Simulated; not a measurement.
# Ga8RuU2, LDA: a self-consistent calculation at fixed positions

Program: an electronic-structure code (development build), plane waves with its own PAW datasets. The cell matches entry 1527454 of the Crystallography Open Database, at 1.029 times its volume per atom.

## Input

Lengths are in Å, energies in eV and positions fractional. Keys for the starting density, mixing and convergence are left out.

```yaml
crystal:
  lattice:
    - [4.333882, 0.0, 0.0]
    - [0.0, 4.333882, 0.0]
    - [0.0, 0.0, 11.164574]
  atoms:
    - { symbol: Ga, position: [0.0, 0.5, 0.882] }
    - { symbol: Ga, position: [0.5, 0.0, 0.882] }
    - { symbol: Ga, position: [0.0, 0.5, 0.118] }
    - { symbol: Ga, position: [0.5, 0.0, 0.118] }
    - { symbol: Ga, position: [0.0, 0.5, 0.5] }
    - { symbol: Ga, position: [0.5, 0.0, 0.5] }
    - { symbol: Ru, position: [0.0, 0.0, 0.0] }
    - { symbol: U, position: [0.0, 0.0, 0.6921] }
    - { symbol: U, position: [0.0, 0.0, 0.3079] }
    - { symbol: Ga, position: [0.5, 0.5, 0.704] }
    - { symbol: Ga, position: [0.5, 0.5, 0.296] }
kpoints:
  mp_grid: { grid: [4, 4, 2], shift: [0.0, 0.0, 0.5] }
magnetization:
  spin_polarized: false
scf:
  occupations: { method: cold, width: 0.0551 }
  lower_state_search: "off"
hamiltonian:
  pseudopotentials: { kind: paw }
  xc: lda
basis:
  ecutwfc: 420
```

## Result

- Free energy: -62843.7397 eV per cell, -5713.0672 eV per atom (its zero depends on the PAW datasets)
- Energy extrapolated to zero smearing: -62843.7425 eV per cell
- Valence electrons: 148
- k-points at the start of the run: 6
- Spin: not polarised

Electrons near each atom are the smooth valence density's integral over a sphere (radii in Å: Ga 1.40, Ru 1.40, U 1.40). The spheres may overlap, only waves up to 11 Å⁻¹ are summed, and the values aren't ionic charges.

| Atom | Electrons |
|---|---|
| Ga 1 | 12.16 |
| Ga 2 | 12.16 |
| Ga 3 | 12.16 |
| Ga 4 | 12.16 |
| Ga 5 | 12.03 |
| Ga 6 | 12.03 |
| Ru 7 | 15.45 |
| U 8 | 10.84 |
| U 9 | 10.84 |
| Ga 10 | 12.01 |
| Ga 11 | 12.01 |

Long-wave Fourier components of the smooth valence density, as the integral over the cell of the density times exp(-iG·r), in electrons:

| h k l | d, Å | Re | Im |
|---|---|---|---|
| 0 0 1 | 11.165 | 10.9 | 0.00 |
| 0 0 2 | 5.582 | 5.91 | 0.00 |
| 0 1 0 | 4.334 | 8.47 | 0.00 |
| 1 0 0 | 4.334 | 8.47 | 0.00 |
| 0 1 1 | 4.040 | 12.3 | 0.00 |
| 0 1 -1 | 4.040 | 12.3 | 0.00 |
| 1 0 1 | 4.040 | 12.3 | 0.00 |
| 1 0 -1 | 4.040 | 12.3 | 0.00 |
| 0 0 3 | 3.721 | -4.79 | 0.00 |
| 0 1 2 | 3.423 | 17.3 | 0.00 |
| 0 1 -2 | 3.423 | 17.3 | 0.00 |
| 1 0 2 | 3.423 | 17.3 | 0.00 |
| 1 0 -2 | 3.423 | 17.3 | 0.00 |
| 1 1 0 | 3.064 | -15.9 | 0.00 |

This state isn't known to be the ground state.
